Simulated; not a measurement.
# Ga2I4, a composed functional: a self-consistent calculation at fixed positions

Program: an electronic-structure code (development build), plane waves with its own PAW datasets. The cell is a known structure type with other elements put in, at an estimated volume. It was generated, and needn't be a real material.

## Input

Lengths are in Å, energies in eV and positions fractional. Keys for the starting density, mixing and convergence are left out.

```yaml
crystal:
  lattice:
    - [4.414638, 0.0, 0.0]
    - [0.996643, 6.899176, 0.0]
    - [2.022075, 0.888568, 6.926005]
  atoms:
    - { symbol: Ga, position: [0.607, 0.1395, 0.9628] }
    - { symbol: Ga, position: [0.393, 0.8605, 0.0372] }
    - { symbol: I, position: [0.44239, 0.22834, 0.66245] }
    - { symbol: I, position: [0.55761, 0.77166, 0.33755] }
    - { symbol: I, position: [0.18239, 0.3085, 0.19424] }
    - { symbol: I, position: [0.81761, 0.6915, 0.80576] }
kpoints:
  mp_grid: { grid: [4, 3, 3], shift: [0.5, 0.0, 0.5] }
magnetization:
  spin_polarized: false
scf:
  occupations: { method: cold, width: 0.0734 }
  lower_state_search: "off"
hamiltonian:
  pseudopotentials: { kind: paw }
  xc: { exchange: { slater: 0.51, pbe: 0.49 }, correlation: pbe }
basis:
  ecutwfc: 420
```

## Result

- Free energy: -37059.6279 eV per cell, -6176.6047 eV per atom (its zero depends on the PAW datasets)
- Energy extrapolated to zero smearing: -37059.6253 eV per cell
- Valence electrons: 94
- k-points at the start of the run: 18
- Spin: not polarised

Electrons near each atom are the smooth valence density's integral over a sphere (radii in Å: Ga 1.40, I 1.40). The spheres may overlap, only waves up to 11 Å⁻¹ are summed, and the values aren't ionic charges.

| Atom | Electrons |
|---|---|
| Ga 1 | 12.24 |
| Ga 2 | 12.24 |
| I 3 | 15.09 |
| I 4 | 15.09 |
| I 5 | 15.09 |
| I 6 | 15.09 |

Long-wave Fourier components of the smooth valence density, as its integral over the cell times exp(-iG·r), in electrons:

| h k l | d, Å | Re | Im |
|---|---|---|---|
| 0 0 1 | 6.926 | 17.6 | 0.00 |
| 0 1 0 | 6.843 | 8.40 | 0.00 |
| 0 1 1 | 5.211 | 11.5 | 0.00 |
| 0 1 -1 | 4.585 | 5.24 | 0.00 |
| 1 0 0 | 4.218 | -29.9 | 0.00 |
| 1 0 1 | 4.111 | -16.9 | 0.00 |
| 1 1 1 | 3.835 | -27.1 | 0.00 |
| 1 1 0 | 3.769 | -36.0 | 0.00 |
| 0 0 2 | 3.463 | -10.2 | 0.00 |
| 1 -1 0 | 3.435 | 2.01 | 0.00 |
| 0 2 0 | 3.421 | -41.3 | 0.00 |
| 1 -1 1 | 3.278 | 18.2 | 0.00 |
| 0 1 2 | 3.262 | -10.2 | 0.00 |
| 1 0 -1 | 3.245 | 13.8 | 0.00 |

This state isn't known to be the ground state.
